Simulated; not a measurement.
# P4In4, r2SCAN0: a self-consistent calculation at fixed positions

Program: an electronic-structure code (development build), plane waves with its own PAW datasets. The cell is strained, with displaced atoms. It was generated, and needn't be a real material.

## Input

Lengths are in Å, energies in eV and positions fractional. Keys for the starting density, mixing and convergence are left out.

```yaml
crystal:
  lattice:
    - [-5.810468, 0.011571, -0.08626]
    - [0.08626, -0.065449, 5.880654]
    - [2.850533, 5.859458, -2.962646]
  atoms:
    - { symbol: P, position: [0.787617, 0.780498, 0.522009] }
    - { symbol: P, position: [0.23841, 0.231565, 0.482181] }
    - { symbol: P, position: [0.983662, 0.451931, 0.940071] }
    - { symbol: P, position: [0.506678, 0.983731, 0.973044] }
    - { symbol: In, position: [0.004842, 0.024224, 0.973434] }
    - { symbol: In, position: [0.462361, 0.520673, 0.999433] }
    - { symbol: In, position: [0.737055, 0.259272, 0.44591] }
    - { symbol: In, position: [0.229847, 0.758642, 0.486476] }
kpoints:
  mp_grid: { grid: [2, 2, 2], shift: [0, 0, 0] }
magnetization:
  spin_polarized: false
scf:
  occupations: { method: fermi_dirac }
hamiltonian:
  pseudopotentials: { kind: paw }
  xc: r2scan0
basis:
  ecutwfc: 500
```

## Result

The hybrid ran on the mesh above. Its free energy and density were then corrected to a 4×4×3 mesh, by adding the change that an r2SCAN run showed between the two meshes.

- Free energy: -25480.7884 eV per cell, -3185.0986 eV per atom (its zero depends on the PAW datasets)
- Valence electrons: 72
- k-points at the start of the run: 8
- Spin: not polarised

Electrons near each atom are the smooth valence density's integral over a sphere (radii in Å: P 1.39, In 1.40). The spheres may overlap, only waves up to 11 Å⁻¹ are summed, and the values aren't ionic charges.

| Atom | Electrons |
|---|---|
| P 1 | 4.31 |
| P 2 | 4.21 |
| P 3 | 4.29 |
| P 4 | 4.29 |
| In 5 | 11.28 |
| In 6 | 11.21 |
| In 7 | 11.22 |
| In 8 | 11.21 |

Long-wave Fourier components of the smooth valence density, as its integral over the cell times exp(-iG·r), in electrons:

| h k l | d, Å | Re | Im |
|---|---|---|---|
| 0 0 1 | 5.831 | 0.27 | -0.52 |
| 0 1 -1 | 5.296 | 1.98 | -2.59 |
| 1 0 0 | 5.207 | 1.89 | -2.29 |
| 0 1 0 | 5.202 | 1.19 | -0.98 |
| 1 0 -1 | 5.192 | -3.28 | -4.33 |
| 1 -1 0 | 4.194 | -0.38 | 2.31 |
| 1 1 -1 | 4.072 | -0.28 | 0.41 |
| 1 -1 1 | 3.435 | 22.1 | 11.4 |
| 1 -1 -1 | 3.375 | 23.8 | 3.84 |
| 1 1 -2 | 3.359 | 21.3 | -7.31 |
| 1 1 0 | 3.318 | 24.1 | -0.34 |
| 0 1 -2 | 3.276 | -4.78 | -0.31 |
| 1 0 1 | 3.236 | 0.38 | 0.46 |
| 1 0 -2 | 3.226 | 3.17 | -6.50 |

This state isn't known to be the ground state.
